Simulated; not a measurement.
# Pd2Mo, r2SCAN: a self-consistent calculation at fixed positions

Program: an electronic-structure code (development build), plane waves with its own PAW datasets. The cell is a known structure type with other elements put in, then strained and with its atoms displaced. It was generated, and needn't be a real material.

## Input

Lengths are in Å, energies in eV and positions fractional. Keys for the starting density, mixing and convergence are left out.

```yaml
crystal:
  lattice:
    - [0.017938, 0.029409, 3.781454]
    - [2.673935, -0.006037, 0.012595]
    - [1.318942, 3.961468, -1.853452]
  atoms:
    - { symbol: Pd, position: [0.396871, 0.608402, 0.734086] }
    - { symbol: Pd, position: [0.630856, 0.318993, 0.341809] }
    - { symbol: Mo, position: [0.998866, 0.953, 0.992264] }
kpoints:
  mp_grid: { grid: [5, 7, 5], shift: [0.0, 0.5, 0.5] }
magnetization:
  spin_polarized: false
scf:
  occupations: { method: fermi_dirac }
  lower_state_search: "off"
hamiltonian:
  pseudopotentials: { kind: paw }
  xc: r2scan
basis:
  ecutwfc: 500
```

## Result

- Free energy: -18938.0849 eV per cell, -6312.6950 eV per atom (its zero depends on the PAW datasets)
- Energy extrapolated to zero smearing: -18938.0564 eV per cell
- Valence electrons: 50
- k-points at the start of the run: 88
- Spin: not polarised

Electrons near each atom are the smooth valence density's integral over a sphere (radii in Å: Pd 1.40, Mo 1.40). The spheres may overlap, only waves up to 11 Å⁻¹ are summed, and the values aren't ionic charges.

| Atom | Electrons |
|---|---|
| Pd 1 | 18.01 |
| Pd 2 | 17.87 |
| Mo 3 | 13.08 |

Long-wave Fourier components of the smooth valence density, as its integral over the cell times exp(-iG·r), in electrons:

| h k l | d, Å | Re | Im |
|---|---|---|---|
| 0 0 1 | 3.979 | 0.82 | 2.65 |
| 1 0 0 | 3.436 | -10.2 | 1.73 |
| 1 0 -1 | 3.395 | -1.05 | -1.86 |
| 0 1 0 | 2.538 | -5.97 | -0.97 |
| 0 1 1 | 2.531 | -4.91 | 2.25 |
| 1 1 0 | 2.193 | 21.2 | 3.82 |
| 1 0 1 | 2.188 | 19.0 | -4.42 |
| 1 -1 -1 | 2.173 | 20.6 | -2.85 |
| 1 0 -2 | 2.156 | 20.2 | 5.79 |
| 0 0 2 | 1.989 | -5.86 | 5.73 |
| 1 1 1 | 1.925 | 1.48 | 1.60 |
| 1 -1 0 | 1.918 | 2.82 | -0.80 |
| 1 1 -1 | 1.916 | -2.44 | -1.52 |
| 1 -1 -2 | 1.897 | -4.00 | -2.72 |

This state isn't known to be the ground state.
